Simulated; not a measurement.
# NiO, r2SCAN: a self-consistent calculation at fixed positions

Program: an electronic-structure code (development build), plane waves with its own PAW datasets. The cell is a known structure type with other elements put in, at an estimated volume. It was generated, and needn't be a real material.

## Input

Lengths are in Å, energies in eV and positions fractional. Keys for the starting density, mixing and convergence are left out.

```yaml
crystal:
  lattice:
    - [2.844548, 0.0, 0.0]
    - [0.0, 2.844548, 0.0]
    - [0.0, 0.0, 4.930551]
  atoms:
    - { symbol: Ni, position: [0.0, 0.0, 0.0] }
    - { symbol: O, position: [0.5, 0.5, 0.5] }
kpoints:
  mp_grid: { grid: [6, 6, 4], shift: [0.0, 0.0, 0.0] }
magnetization:
  spin_polarized: false
scf:
  occupations: { method: fermi_dirac }
  lower_state_search: "off"
hamiltonian:
  pseudopotentials: { kind: paw }
  xc: r2scan
basis:
  ecutwfc: 500
```

## Result

- Free energy: -6405.9998 eV per cell, -3202.9999 eV per atom (its zero depends on the PAW datasets)
- Energy extrapolated to zero smearing: -6405.8690 eV per cell
- Valence electrons: 24
- k-points at the start of the run: 30
- Spin: not polarised

Electrons near each atom are the smooth valence density's integral over a sphere (radii in Å: Ni 1.38, O 0.95). The spheres may overlap, only waves up to 11 Å⁻¹ are summed, and the values aren't ionic charges.

| Atom | Electrons |
|---|---|
| Ni 1 | 16.63 |
| O 2 | 5.14 |

Long-wave Fourier components of the smooth valence density, as its integral over the cell times exp(-iG·r), in electrons:

| h k l | d, Å | Re | Im |
|---|---|---|---|
| 0 0 1 | 4.931 | 10.4 | 0.00 |
| 0 1 0 | 2.845 | 8.97 | 0.00 |
| 1 0 0 | 2.845 | 8.97 | 0.00 |
| 0 0 2 | 2.465 | 16.0 | 0.00 |
| 0 1 1 | 2.464 | 15.8 | 0.00 |
| 0 1 -1 | 2.464 | 15.8 | 0.00 |
| 1 0 1 | 2.464 | 15.8 | 0.00 |
| 1 0 -1 | 2.464 | 15.8 | 0.00 |
| 1 1 0 | 2.011 | 13.5 | 0.00 |
| 1 -1 0 | 2.011 | 13.5 | 0.00 |
| 0 1 2 | 1.863 | 7.56 | 0.00 |
| 0 1 -2 | 1.863 | 7.56 | 0.00 |
| 1 0 2 | 1.863 | 7.56 | 0.00 |
| 1 0 -2 | 1.863 | 7.56 | 0.00 |

This state isn't known to be the ground state.
